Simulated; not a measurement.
# Sc10Os4, PBE: a self-consistent calculation at fixed positions

Program: an electronic-structure code (development build), plane waves with its own PAW datasets. The cell is a known structure type with other elements put in, then strained and with its atoms displaced. It was generated, and needn't be a real material.

## Input

Lengths are in Å, energies in eV and positions fractional. Keys for the starting density, mixing and convergence are left out.

```yaml
crystal:
  lattice:
    - [-0.108088, -0.166467, 6.440844]
    - [7.18702, -3.687048, 3.194378]
    - [7.287466, 3.672118, -3.440502]
  atoms:
    - { symbol: Sc, position: [0.255171, 0.20894, 0.28843] }
    - { symbol: Sc, position: [0.268304, 0.711953, 0.759001] }
    - { symbol: Sc, position: [0.761424, 0.768908, 0.712184] }
    - { symbol: Sc, position: [0.741924, 0.293523, 0.275894] }
    - { symbol: Sc, position: [0.194441, 0.537355, 0.500828] }
    - { symbol: Sc, position: [0.697269, 0.5092, 0.481415] }
    - { symbol: Os, position: [0.710616, 0.412674, 0.824935] }
    - { symbol: Os, position: [0.219887, 0.664174, 0.118995] }
    - { symbol: Os, position: [0.72437, 0.916572, 0.321634] }
    - { symbol: Os, position: [0.247512, 0.116197, 0.616194] }
    - { symbol: Sc, position: [0.14765, 0.900322, 0.209302] }
    - { symbol: Sc, position: [0.851765, 0.0758, 0.749726] }
    - { symbol: Sc, position: [0.378865, 0.238841, 0.905574] }
    - { symbol: Sc, position: [0.652234, 0.779523, 0.059568] }
kpoints:
  mp_grid: { grid: [4, 3, 3], shift: [0.0, 0.5, 0.0] }
magnetization:
  spin_polarized: false
scf:
  occupations: { method: fermi_dirac, width: 0.0342 }
  lower_state_search: "off"
hamiltonian:
  pseudopotentials: { kind: paw }
  xc: pbe
basis:
  ecutwfc: 420
```

## Result

- Free energy: -66895.9356 eV per cell, -4778.2811 eV per atom (its zero depends on the PAW datasets)
- Energy extrapolated to zero smearing: -66895.9013 eV per cell
- Valence electrons: 174
- k-points at the start of the run: 19
- Spin: not polarised

Electrons near each atom are the smooth valence density's integral over a sphere (radii in Å: Sc 1.40, Os 1.40). The spheres may overlap, only waves up to 11 Å⁻¹ are summed, and the values aren't ionic charges.

| Atom | Electrons |
|---|---|
| Sc 1 | 9.42 |
| Sc 2 | 9.49 |
| Sc 3 | 9.43 |
| Sc 4 | 9.50 |
| Sc 5 | 9.60 |
| Sc 6 | 9.61 |
| Os 7 | 14.61 |
| Os 8 | 14.77 |
| Os 9 | 14.62 |
| Os 10 | 14.64 |
| Sc 11 | 9.66 |
| Sc 12 | 9.41 |
| Sc 13 | 9.43 |
| Sc 14 | 9.41 |

Long-wave Fourier components of the smooth valence density, as its integral over the cell times exp(-iG·r), in electrons:

| h k l | d, Å | Re | Im |
|---|---|---|---|
| 0 1 1 | 7.234 | 8.20 | 2.04 |
| 0 1 0 | 6.444 | 2.04 | 6.65 |
| 0 0 1 | 6.427 | -5.35 | 0.89 |
| 1 0 -1 | 5.952 | -1.69 | 2.00 |
| 1 1 0 | 5.804 | 5.90 | 2.55 |
| 1 1 -1 | 4.923 | 1.21 | 3.73 |
| 1 0 0 | 4.671 | -4.41 | 0.82 |
| 1 0 -2 | 4.115 | 21.5 | -2.27 |
| 1 2 0 | 4.026 | -38.1 | 9.47 |
| 0 2 1 | 4.011 | -10.5 | 11.7 |
| 0 1 2 | 3.998 | 0.81 | -4.83 |
| 1 -1 -1 | 3.973 | -19.2 | -8.41 |
| 1 -1 -2 | 3.923 | -1.67 | -0.98 |
| 1 1 1 | 3.877 | 20.7 | 7.48 |

This state isn't known to be the ground state.
